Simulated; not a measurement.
# Pt6As2O8, a composed functional: a self-consistent calculation at fixed positions

Program: an electronic-structure code (development build), plane waves with its own PAW datasets. The cell is a known structure type with other elements put in, at an estimated volume. It was generated, and needn't be a real material.

## Input

Lengths are in Å, energies in eV and positions fractional. Keys for the starting density, mixing and convergence are left out.

```yaml
crystal:
  lattice:
    - [5.800445, 0.0, 0.0]
    - [0.0, 5.800445, 0.0]
    - [0.0, 0.0, 5.800445]
  atoms:
    - { symbol: Pt, position: [0.25, 0.0, 0.5] }
    - { symbol: Pt, position: [0.5, 0.25, 0.0] }
    - { symbol: Pt, position: [0.75, 0.0, 0.5] }
    - { symbol: Pt, position: [0.5, 0.75, 0.0] }
    - { symbol: Pt, position: [0.0, 0.5, 0.25] }
    - { symbol: Pt, position: [0.0, 0.5, 0.75] }
    - { symbol: As, position: [0.0, 0.0, 0.0] }
    - { symbol: As, position: [0.5, 0.5, 0.5] }
    - { symbol: O, position: [0.1486, 0.1486, 0.1486] }
    - { symbol: O, position: [0.6486, 0.3514, 0.3514] }
    - { symbol: O, position: [0.8514, 0.8514, 0.1486] }
    - { symbol: O, position: [0.3514, 0.6486, 0.3514] }
    - { symbol: O, position: [0.1486, 0.8514, 0.8514] }
    - { symbol: O, position: [0.6486, 0.6486, 0.6486] }
    - { symbol: O, position: [0.8514, 0.1486, 0.8514] }
    - { symbol: O, position: [0.3514, 0.3514, 0.6486] }
kpoints:
  mp_grid: { grid: [3, 3, 3], shift: [0.0, 0.0, 0.0] }
magnetization:
  spin_polarized: false
scf:
  occupations: { method: fermi_dirac }
  lower_state_search: "off"
hamiltonian:
  pseudopotentials: { kind: paw }
  xc: { exchange: b88, correlation: pbe }
basis:
  ecutwfc: 420
```

## Result

- Free energy: -89627.6386 eV per cell, -5601.7274 eV per atom (its zero depends on the PAW datasets)
- Energy extrapolated to zero smearing: -89627.3472 eV per cell
- Valence electrons: 186
- k-points at the start of the run: 4
- Spin: not polarised

Electrons near each atom are the smooth valence density's integral over a sphere (radii in Å: Pt 1.40, As 1.40, O 0.95). The spheres may overlap, only waves up to 11 Å⁻¹ are summed, and the values aren't ionic charges.

| Atom | Electrons |
|---|---|
| Pt 1 | 16.76 |
| Pt 2 | 16.76 |
| Pt 3 | 16.76 |
| Pt 4 | 16.76 |
| Pt 5 | 16.76 |
| Pt 6 | 16.76 |
| As 7 | 20.56 |
| As 8 | 20.56 |
| O 9 | 6.07 |
| O 10 | 6.07 |
| O 11 | 6.07 |
| O 12 | 6.07 |
| O 13 | 6.07 |
| O 14 | 6.07 |
| O 15 | 6.07 |
| O 16 | 6.07 |

Long-wave Fourier components of the smooth valence density, as its integral over the cell times exp(-iG·r), in electrons:

| h k l | d, Å | Re | Im |
|---|---|---|---|
| 0 1 1 | 4.101 | 10.4 | 0.00 |
| 0 1 -1 | 4.101 | 10.4 | 0.00 |
| 1 0 1 | 4.101 | 10.4 | 0.00 |
| 1 0 -1 | 4.101 | 10.4 | 0.00 |
| 1 1 0 | 4.101 | 10.4 | 0.00 |
| 1 -1 0 | 4.101 | 10.4 | 0.00 |
| 0 0 2 | 2.900 | 30.8 | 0.00 |
| 0 2 0 | 2.900 | 30.8 | 0.00 |
| 2 0 0 | 2.900 | 30.8 | 0.00 |
| 0 1 2 | 2.594 | 37.3 | 0.00 |
| 0 1 -2 | 2.594 | 37.3 | 0.00 |
| 0 2 1 | 2.594 | -37.3 | 0.00 |
| 0 2 -1 | 2.594 | -37.3 | 0.00 |
| 1 0 2 | 2.594 | -37.3 | 0.00 |

This state isn't known to be the ground state.
